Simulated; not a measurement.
# Mg2Mn2Tb, a composed functional: a self-consistent calculation at fixed positions

Program: an electronic-structure code (development build), plane waves with its own PAW datasets. The cell is a known structure type with other elements put in, at an estimated volume. It was generated, and needn't be a real material.

## Input

Lengths are in Å, energies in eV and positions fractional. Keys for the starting density, mixing and convergence are left out.

```yaml
crystal:
  lattice:
    - [4.243803, 0.0, 0.0]
    - [-2.121902, 3.675242, 0.0]
    - [0.0, 0.0, 7.069996]
  atoms:
    - { symbol: Mg, position: [0.3333, 0.6667, 0.6286] }
    - { symbol: Mg, position: [0.6667, 0.3333, 0.3714] }
    - { symbol: Mn, position: [0.3333, 0.6667, 0.2571] }
    - { symbol: Mn, position: [0.6667, 0.3333, 0.7429] }
    - { symbol: Tb, position: [0.0, 0.0, 0.0] }
kpoints:
  mp_grid: { grid: [5, 5, 3], shift: [0.0, 0.0, 0.5] }
magnetization:
  spin_polarized: false
scf:
  occupations: { method: fermi_dirac }
  lower_state_search: "off"
hamiltonian:
  pseudopotentials: { kind: paw }
  xc:
    exchange: { pbe: { weight: 1.0, kappa: 0.648, mu: 0.2282 } }
    correlation: { pbe: { weight: 1.0, beta: 0.0858 } }
basis:
  ecutwfc: 420
```

## Result

- Free energy: -21566.3636 eV per cell, -4313.2727 eV per atom (its zero depends on the PAW datasets)
- Energy extrapolated to zero smearing: -21565.8428 eV per cell
- Valence electrons: 69
- k-points at the start of the run: 24
- Spin: not polarised

Electrons near each atom are the smooth valence density's integral over a sphere (radii in Å: Mg 1.40, Mn 1.40, Tb 1.40). The spheres may overlap, only waves up to 11 Å⁻¹ are summed, and the values aren't ionic charges.

| Atom | Electrons |
|---|---|
| Mg 1 | 9.17 |
| Mg 2 | 9.17 |
| Mn 3 | 14.29 |
| Mn 4 | 14.29 |
| Tb 5 | 16.82 |

Long-wave Fourier components of the smooth valence density, as its integral over the cell times exp(-iG·r), in electrons:

| h k l | d, Å | Re | Im |
|---|---|---|---|
| 0 0 1 | 7.070 | 3.04 | 0.00 |
| 1 -1 0 | 3.675 | -6.00 | 0.00 |
| 1 0 0 | 3.675 | -5.98 | 0.00 |
| 0 1 0 | 3.675 | -5.98 | 0.00 |
| 0 0 2 | 3.535 | -10.3 | 0.00 |
| 1 -1 1 | 3.261 | 27.5 | 0.00 |
| 1 -1 -1 | 3.261 | 8.22 | 0.00 |
| 1 0 1 | 3.261 | 8.21 | 0.00 |
| 1 0 -1 | 3.261 | 27.5 | 0.00 |
| 0 1 1 | 3.261 | 27.5 | 0.00 |
| 0 1 -1 | 3.261 | 8.21 | 0.00 |
| 1 -1 2 | 2.548 | 29.5 | 0.00 |
| 1 -1 -2 | 2.548 | 9.83 | 0.00 |
| 1 0 2 | 2.548 | 9.81 | 0.00 |

This state isn't known to be the ground state.
